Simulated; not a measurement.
# Ru2Na2O4, PBE: a self-consistent calculation at fixed positions

Program: an electronic-structure code (development build), plane waves with its own PAW datasets. The cell is strained, with displaced atoms. It was generated, and needn't be a real material.

## Input

Lengths are in Å, energies in eV and positions fractional. Keys for the starting density, mixing and convergence are left out.

```yaml
crystal:
  lattice:
    - [4.408371, 2.643555, -0.104975]
    - [-1.530662, 2.749566, -0.083822]
    - [0.011339, -2.002782, 5.357772]
  atoms:
    - { symbol: Ru, position: [0.278052, 0.756986, 0.502875] }
    - { symbol: Ru, position: [0.805918, 0.210389, 0.491111] }
    - { symbol: Na, position: [0.021855, 0.031109, 0.991496] }
    - { symbol: Na, position: [0.503158, 0.54847, 0.96012] }
    - { symbol: O, position: [0.132919, 0.420439, 0.701132] }
    - { symbol: O, position: [0.637964, 0.735427, 0.669551] }
    - { symbol: O, position: [0.389414, 0.098826, 0.303447] }
    - { symbol: O, position: [0.918039, 0.666426, 0.324409] }
kpoints:
  mp_grid: { grid: [4, 6, 4], shift: [0.5, 0.5, 0.5] }
magnetization:
  spin_polarized: false
scf:
  occupations: { method: fermi_dirac }
  lower_state_search: "off"
hamiltonian:
  pseudopotentials: { kind: paw }
  xc: pbe
basis:
  ecutwfc: 420
```

## Result

- Free energy: -16996.4964 eV per cell, -2124.5620 eV per atom (its zero depends on the PAW datasets)
- Energy extrapolated to zero smearing: -16996.4224 eV per cell
- Valence electrons: 74
- k-points at the start of the run: 48
- Spin: not polarised

Electrons near each atom are the smooth valence density's integral over a sphere (radii in Å: Ru 1.40, Na 1.40, O 0.95). The spheres may overlap, only waves up to 11 Å⁻¹ are summed, and the values aren't ionic charges.

| Atom | Electrons |
|---|---|
| Ru 1 | 15.94 |
| Ru 2 | 16.19 |
| Na 3 | 8.52 |
| Na 4 | 8.61 |
| O 5 | 5.81 |
| O 6 | 5.80 |
| O 7 | 5.71 |
| O 8 | 5.88 |

Long-wave Fourier components of the smooth valence density, as the integral over the cell of the density times exp(-iG·r), in electrons:

| h k l | d, Å | Re | Im |
|---|---|---|---|
| 0 0 1 | 5.289 | -19.7 | 1.86 |
| 1 0 0 | 5.037 | 2.79 | -2.28 |
| 1 0 -1 | 4.072 | -2.16 | 0.45 |
| 1 0 1 | 3.333 | -1.58 | -2.55 |
| 0 1 -1 | 3.057 | 0.79 | 4.93 |
| 0 1 0 | 2.968 | 0.07 | 4.54 |
| 1 1 -1 | 2.709 | -3.22 | -3.40 |
| 0 0 2 | 2.645 | 17.3 | 4.33 |
| 1 -1 0 | 2.598 | -1.71 | 6.30 |
| 1 0 -2 | 2.559 | 1.81 | 0.87 |
| 1 -1 1 | 2.528 | 12.7 | 2.14 |
| 2 0 0 | 2.518 | -0.04 | 5.53 |
| 1 1 0 | 2.518 | 13.9 | -6.42 |
| 2 0 -1 | 2.472 | 10.5 | -8.13 |

This state isn't known to be the ground state.
